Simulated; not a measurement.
# Eu2As2Mn2F2, a composed functional: a self-consistent calculation at fixed positions

Program: an electronic-structure code (development build), plane waves with its own PAW datasets. The cell matches entry 1548553 of the Crystallography Open Database, at 0.994 times its volume per atom.

## Input

Lengths are in Å, energies in eV and positions fractional. Keys for the starting density, mixing and convergence are left out.

```yaml
crystal:
  lattice:
    - [4.114355, 0.0, 0.0]
    - [0.0, 4.114355, 0.0]
    - [0.0, 0.0, 9.066342]
  atoms:
    - { symbol: Eu, position: [0.5, 0.0, 0.34531] }
    - { symbol: Eu, position: [0.0, 0.5, 0.65469] }
    - { symbol: As, position: [0.0, 0.5, 0.1684] }
    - { symbol: As, position: [0.5, 0.0, 0.8316] }
    - { symbol: Mn, position: [0.0, 0.0, 0.0] }
    - { symbol: Mn, position: [0.5, 0.5, 0.0] }
    - { symbol: F, position: [0.5, 0.5, 0.5] }
    - { symbol: F, position: [0.0, 0.0, 0.5] }
kpoints:
  mp_grid: { grid: [5, 5, 2], shift: [0.0, 0.0, 0.0] }
magnetization:
  spin_polarized: false
scf:
  occupations: { method: methfessel_paxton, width: 0.0378 }
  lower_state_search: "off"
hamiltonian:
  pseudopotentials: { kind: paw }
  xc: { exchange: slater, correlation: lyp }
total_charge: -1
basis:
  ecutwfc: 420
```

## Result

- Free energy: -35626.6691 eV per cell, -4453.3336 eV per atom (its zero depends on the PAW datasets)
- Energy extrapolated to zero smearing: -35626.6690 eV per cell
- Valence electrons: 109
- k-points at the start of the run: 12
- Spin: not polarised

Electrons near each atom are the smooth valence density's integral over a sphere (radii in Å: Eu 1.40, As 1.40, Mn 1.40, F 0.96). The spheres may overlap, only waves up to 11 Å⁻¹ are summed, and the values aren't ionic charges.

| Atom | Electrons |
|---|---|
| Eu 1 | 14.77 |
| Eu 2 | 14.77 |
| As 3 | 14.20 |
| As 4 | 14.20 |
| Mn 5 | 14.45 |
| Mn 6 | 14.45 |
| F 7 | 6.67 |
| F 8 | 6.67 |

Long-wave Fourier components of the smooth valence density, as its integral over the cell times exp(-iG·r), in electrons:

| h k l | d, Å | Re | Im |
|---|---|---|---|
| 0 0 1 | 9.066 | 11.5 | 0.00 |
| 0 0 2 | 4.533 | 15.4 | 0.00 |
| 0 1 1 | 3.747 | 0.00 | 1.03 |
| 0 1 -1 | 3.747 | 0.00 | -1.03 |
| 1 0 1 | 3.747 | 0.00 | -1.03 |
| 1 0 -1 | 3.747 | 0.00 | 1.03 |
| 0 1 2 | 3.047 | 0.00 | 35.5 |
| 0 1 -2 | 3.047 | 0.00 | -35.5 |
| 1 0 2 | 3.047 | 0.00 | -35.5 |
| 1 0 -2 | 3.047 | 0.00 | 35.5 |
| 0 0 3 | 3.022 | 8.74 | 0.00 |
| 1 1 0 | 2.909 | -7.48 | 0.00 |
| 1 -1 0 | 2.909 | -7.48 | 0.00 |
| 1 1 1 | 2.770 | 10.1 | 0.00 |

This state isn't known to be the ground state.
